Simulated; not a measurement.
# Fe4I8, PBE: a self-consistent calculation at fixed positions

Program: an electronic-structure code (development build), plane waves with its own PAW datasets. The cell is strained, with displaced atoms. It was generated, and needn't be a real material.

## Input

Lengths are in Å, energies in eV and positions fractional. Keys for the starting density, mixing and convergence are left out.

```yaml
crystal:
  lattice:
    - [6.26353, 3.596951, 0.002043]
    - [-4.187468, 7.214307, 0.03531]
    - [-0.013042, 0.026531, 6.891507]
  atoms:
    - { symbol: Fe, position: [0.016609, 0.015019, 0.979724] }
    - { symbol: Fe, position: [0.011964, 0.528105, 0.012988] }
    - { symbol: Fe, position: [0.460518, 0.757536, 0.036059] }
    - { symbol: Fe, position: [0.462178, 0.228643, 0.999562] }
    - { symbol: I, position: [0.174751, 0.223108, 0.231029] }
    - { symbol: I, position: [0.159268, 0.767492, 0.223656] }
    - { symbol: I, position: [0.711291, 0.03069, 0.291288] }
    - { symbol: I, position: [0.663566, 0.512594, 0.255248] }
    - { symbol: I, position: [0.295214, 0.487992, 0.752362] }
    - { symbol: I, position: [0.291354, 0.997784, 0.735672] }
    - { symbol: I, position: [0.853035, 0.24345, 0.685393] }
    - { symbol: I, position: [0.794656, 0.782423, 0.771355] }
kpoints:
  mp_grid: { grid: [3, 2, 3], shift: [0.0, 0.5, 0.0] }
magnetization:
  spin_polarized: false
scf:
  occupations: { method: fermi_dirac }
  lower_state_search: "off"
hamiltonian:
  pseudopotentials: { kind: paw }
  xc: pbe
basis:
  ecutwfc: 420
```

## Result

- Free energy: -78018.3732 eV per cell, -6501.5311 eV per atom (its zero depends on the PAW datasets)
- Energy extrapolated to zero smearing: -78017.9422 eV per cell
- Valence electrons: 200
- k-points at the start of the run: 9
- Spin: not polarised

Electrons near each atom are the smooth valence density's integral over a sphere (radii in Å: Fe 1.40, I 1.40). The spheres may overlap, only waves up to 11 Å⁻¹ are summed, and the values aren't ionic charges.

| Atom | Electrons |
|---|---|
| Fe 1 | 15.20 |
| Fe 2 | 15.02 |
| Fe 3 | 15.05 |
| Fe 4 | 14.98 |
| I 5 | 15.04 |
| I 6 | 15.07 |
| I 7 | 14.99 |
| I 8 | 14.98 |
| I 9 | 15.01 |
| I 10 | 15.03 |
| I 11 | 15.00 |
| I 12 | 15.00 |

Long-wave Fourier components of the smooth valence density, as its integral over the cell times exp(-iG·r), in electrons:

| h k l | d, Å | Re | Im |
|---|---|---|---|
| 0 1 0 | 8.341 | 10.9 | -1.59 |
| 1 0 0 | 7.223 | 9.63 | -10.8 |
| 0 0 1 | 6.891 | 53.6 | -3.12 |
| 1 -1 0 | 5.473 | 6.58 | 2.17 |
| 1 1 0 | 5.448 | 3.41 | -2.04 |
| 0 1 1 | 5.335 | 1.06 | 12.5 |
| 0 1 -1 | 5.291 | -3.46 | 6.71 |
| 1 0 1 | 4.987 | 5.21 | -13.4 |
| 1 0 -1 | 4.984 | -2.26 | -22.4 |
| 1 -1 -1 | 4.296 | 11.4 | -11.6 |
| 1 1 1 | 4.286 | -9.60 | -3.61 |
| 1 -1 1 | 4.275 | -2.10 | -4.17 |
| 1 1 -1 | 4.261 | -4.04 | 8.58 |
| 0 2 0 | 4.171 | 0.36 | -11.3 |

This state isn't known to be the ground state.
